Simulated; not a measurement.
# AgFeS2, r2SCAN0: a self-consistent calculation at fixed positions

Program: an electronic-structure code (development build), plane waves with its own PAW datasets. The cell is a known structure type with other elements put in, at an estimated volume. It was generated, and needn't be a real material.

## Input

Lengths are in Å, energies in eV and positions fractional. Keys for the starting density, mixing and convergence are left out.

```yaml
crystal:
  lattice:
    - [1.74825663, 3.02806184, 0.0]
    - [-1.74825663, 3.02806184, 0.0]
    - [0.0, -2.01870756, 6.82526863]
  atoms:
    - { symbol: Ag, position: [0.156, 0.156, 0.468] }
    - { symbol: Fe, position: [0.0, 0.0, 0.0], spin: 4.0 }
    - { symbol: S, position: [0.2713, 0.2713, 0.8139] }
    - { symbol: S, position: [0.7341, 0.7341, 0.2023] }
kpoints:
  mp_grid: { grid: [6, 6, 3], shift: [0, 0, 0] }
magnetization:
  spin_polarized: true
scf:
  occupations: { method: fermi_dirac }
hamiltonian:
  pseudopotentials: { kind: paw }
  xc: r2scan0
basis:
  ecutwfc: 500
```

## Result

- Free energy: -13900.1222 eV per cell, -3475.0306 eV per atom (its zero depends on the PAW datasets)
- Energy extrapolated to zero smearing: -13900.1222 eV per cell
- Valence electrons: 47
- k-points at the start of the run: 34
- Spin: collinear
- Total spin moment of the cell: about 5.0 μB

Electrons near each atom are the smooth valence density's integral over a sphere (radii in Å: Ag 1.40, Fe 1.40, S 1.32). The spheres may overlap, only waves up to 11 Å⁻¹ are summed, and the values aren't ionic charges. The spin moments are the program's own, from other spheres that don't overlap.

| Atom | Electrons | Spin moment, μB |
|---|---|---|
| Ag 1 | 18.05 | 0.05 |
| Fe 2 | 15.30 | 4.02 |
| S 3 | 5.56 | 0.30 |
| S 4 | 5.50 | 0.28 |

Long-wave Fourier components of the smooth valence density, as the integral over the cell of the density times exp(-iG·r), in electrons:

| h k l | d, Å | Re | Im |
|---|---|---|---|
| 0 0 1 | 6.825 | 1.17 | -3.62 |
| 0 0 2 | 3.413 | 19.7 | 5.87 |
| 1 0 0 | 2.995 | 17.6 | -10.5 |
| 1 1 -1 | 2.995 | 17.6 | 10.5 |
| 0 1 0 | 2.995 | 17.6 | -10.5 |
| 1 0 -1 | 2.904 | 1.40 | 11.3 |
| 1 1 0 | 2.904 | 1.40 | -11.3 |
| 0 1 -1 | 2.904 | 1.40 | 11.3 |
| 1 0 1 | 2.606 | 5.73 | 7.73 |
| 0 1 1 | 2.606 | 5.73 | 7.73 |
| 1 1 -2 | 2.606 | 5.73 | -7.73 |
| 0 1 -2 | 2.435 | 9.92 | -10.6 |
| 1 0 -2 | 2.435 | 9.92 | -10.6 |
| 1 1 1 | 2.435 | 9.92 | 10.6 |

This state isn't known to be the ground state. A hybrid can settle in a wrong state on a partly filled d or f shell, so these values are doubtful.
